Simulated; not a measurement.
# CsFeCo2N8, r2SCAN: a self-consistent calculation at fixed positions

Program: an electronic-structure code (development build), plane waves with its own PAW datasets. The cell is a known structure type with other elements put in, at an estimated volume. It was generated, and needn't be a real material.

## Input

Lengths are in Å, energies in eV and positions fractional. Keys for the starting density, mixing and convergence are left out.

```yaml
crystal:
  lattice:
    - [5.47984432, 0.0, 0.0]
    - [-2.73992266, 4.74568797, 0.0]
    - [0.0, 0.0, 7.93397772]
  atoms:
    - { symbol: Cs, position: [0.0, 0.0, 0.0] }
    - { symbol: Fe, position: [0.0, 0.0, 0.5] }
    - { symbol: Co, position: [0.33333, 0.66667, 0.70401] }
    - { symbol: Co, position: [0.66667, 0.33333, 0.29599] }
    - { symbol: "N", position: [0.33333, 0.66667, 0.9182] }
    - { symbol: "N", position: [0.66667, 0.33333, 0.0818] }
    - { symbol: "N", position: [0.1585, 0.317, 0.6377] }
    - { symbol: "N", position: [0.683, 0.8415, 0.6377] }
    - { symbol: "N", position: [0.1585, 0.8415, 0.6377] }
    - { symbol: "N", position: [0.317, 0.1585, 0.3623] }
    - { symbol: "N", position: [0.8415, 0.683, 0.3623] }
    - { symbol: "N", position: [0.8415, 0.1585, 0.3623] }
kpoints:
  mp_grid: { grid: [4, 4, 3], shift: [0.0, 0.0, 0.0] }
magnetization:
  spin_polarized: false
scf:
  occupations: { method: fermi_dirac }
  lower_state_search: "off"
hamiltonian:
  pseudopotentials: { kind: paw }
  xc: r2scan
basis:
  ecutwfc: 500
```

## Result

- Free energy: -23495.4941 eV per cell, -1957.9578 eV per atom (its zero depends on the PAW datasets)
- Energy extrapolated to zero smearing: -23495.2689 eV per cell
- Valence electrons: 99
- k-points at the start of the run: 9
- Spin: not polarised

Electrons near each atom are the smooth valence density's integral over a sphere (radii in Å: Cs 1.40, Fe 1.40, Co 1.39, N 1.02). The spheres may overlap, only waves up to 11 Å⁻¹ are summed, and the values aren't ionic charges.

| Atom | Electrons |
|---|---|
| Cs 1 | 6.67 |
| Fe 2 | 17.56 |
| Co 3 | 18.63 |
| Co 4 | 18.63 |
| N 5 | 4.55 |
| N 6 | 4.55 |
| N 7 | 4.69 |
| N 8 | 4.69 |
| N 9 | 4.69 |
| N 10 | 4.69 |
| N 11 | 4.69 |
| N 12 | 4.69 |

Long-wave Fourier components of the smooth valence density, as its integral over the cell times exp(-iG·r), in electrons:

| h k l | d, Å | Re | Im |
|---|---|---|---|
| 0 0 1 | 7.934 | -26.8 | 0.00 |
| 0 1 0 | 4.746 | 5.98 | 0.00 |
| 1 -1 0 | 4.746 | 5.98 | 0.00 |
| 1 0 0 | 4.746 | 5.98 | 0.00 |
| 0 1 1 | 4.073 | -42.5 | 0.00 |
| 0 1 -1 | 4.073 | 20.1 | 0.00 |
| 1 0 1 | 4.073 | 20.1 | 0.00 |
| 1 0 -1 | 4.073 | -42.5 | 0.00 |
| 1 -1 1 | 4.073 | -42.5 | 0.00 |
| 1 -1 -1 | 4.073 | 20.1 | 0.00 |
| 0 0 2 | 3.967 | -5.55 | 0.00 |
| 0 1 2 | 3.044 | 34.2 | 0.00 |
| 0 1 -2 | 3.044 | 10.5 | 0.00 |
| 1 -1 2 | 3.044 | 34.2 | 0.00 |

This state isn't known to be the ground state.
